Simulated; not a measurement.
# Cd2Cu2O6, r2SCAN: a self-consistent calculation at fixed positions

Program: an electronic-structure code (development build), plane waves with its own PAW datasets. The cell is a known structure type with other elements put in, at an estimated volume. It was generated, and needn't be a real material.

## Input

Lengths are in Å, energies in eV and positions fractional. Keys for the starting density, mixing and convergence are left out.

```yaml
crystal:
  lattice:
    - [2.3578173, -1.73833556, -4.3319146]
    - [0.0, 2.92935124, -4.3319146]
    - [3.44131923, 1.73833556, 4.3319146]
  atoms:
    - { symbol: Cd, position: [0.342, 0.342, 0.026] }
    - { symbol: Cd, position: [0.658, 0.658, 0.974] }
    - { symbol: Cu, position: [0.156, 0.156, 0.468] }
    - { symbol: Cu, position: [0.844, 0.844, 0.532] }
    - { symbol: O, position: [0.54, 0.97, 0.77] }
    - { symbol: O, position: [0.26, 0.54, 0.77] }
    - { symbol: O, position: [0.97, 0.26, 0.77] }
    - { symbol: O, position: [0.46, 0.03, 0.23] }
    - { symbol: O, position: [0.74, 0.46, 0.23] }
    - { symbol: O, position: [0.03, 0.74, 0.23] }
kpoints:
  mp_grid: { grid: [4, 4, 4], shift: [0.0, 0.0, 0.5] }
magnetization:
  spin_polarized: false
scf:
  occupations: { method: fermi_dirac }
  lower_state_search: "off"
hamiltonian:
  pseudopotentials: { kind: paw }
  xc: r2scan
total_charge: 2
basis:
  ecutwfc: 500
```

## Result

- Free energy: -33213.4632 eV per cell, -3321.3463 eV per atom (its zero depends on the PAW datasets)
- Energy extrapolated to zero smearing: -33213.3417 eV per cell
- Valence electrons: 112
- k-points at the start of the run: 12
- Spin: not polarised

Electrons near each atom are the smooth valence density's integral over a sphere (radii in Å: Cd 1.40, Cu 1.40, O 0.95). The spheres may overlap, only waves up to 11 Å⁻¹ are summed, and the values aren't ionic charges.

| Atom | Electrons |
|---|---|
| Cd 1 | 19.44 |
| Cd 2 | 19.44 |
| Cu 3 | 18.11 |
| Cu 4 | 18.11 |
| O 5 | 5.50 |
| O 6 | 5.50 |
| O 7 | 5.50 |
| O 8 | 5.50 |
| O 9 | 5.50 |
| O 10 | 5.50 |

Long-wave Fourier components of the smooth valence density, as its integral over the cell times exp(-iG·r), in electrons:

| h k l | d, Å | Re | Im |
|---|---|---|---|
| 0 0 1 | 4.951 | 4.27 | 0.00 |
| 0 1 0 | 4.332 | 0.10 | 0.00 |
| 1 0 0 | 4.332 | 0.10 | 0.00 |
| 1 1 -1 | 4.332 | 0.10 | 0.00 |
| 1 0 -1 | 3.867 | -29.8 | 0.00 |
| 0 1 -1 | 3.867 | -29.8 | 0.00 |
| 1 1 0 | 3.867 | -29.8 | 0.00 |
| 0 1 1 | 2.872 | -32.7 | 0.00 |
| 1 1 -2 | 2.872 | -32.7 | 0.00 |
| 1 0 1 | 2.872 | -32.7 | 0.00 |
| 1 2 -1 | 2.615 | 40.4 | 0.00 |
| 1 -1 0 | 2.615 | 40.4 | 0.00 |
| 2 1 -1 | 2.615 | 40.4 | 0.00 |
| 1 1 1 | 2.484 | -1.48 | 0.00 |

This state isn't known to be the ground state.
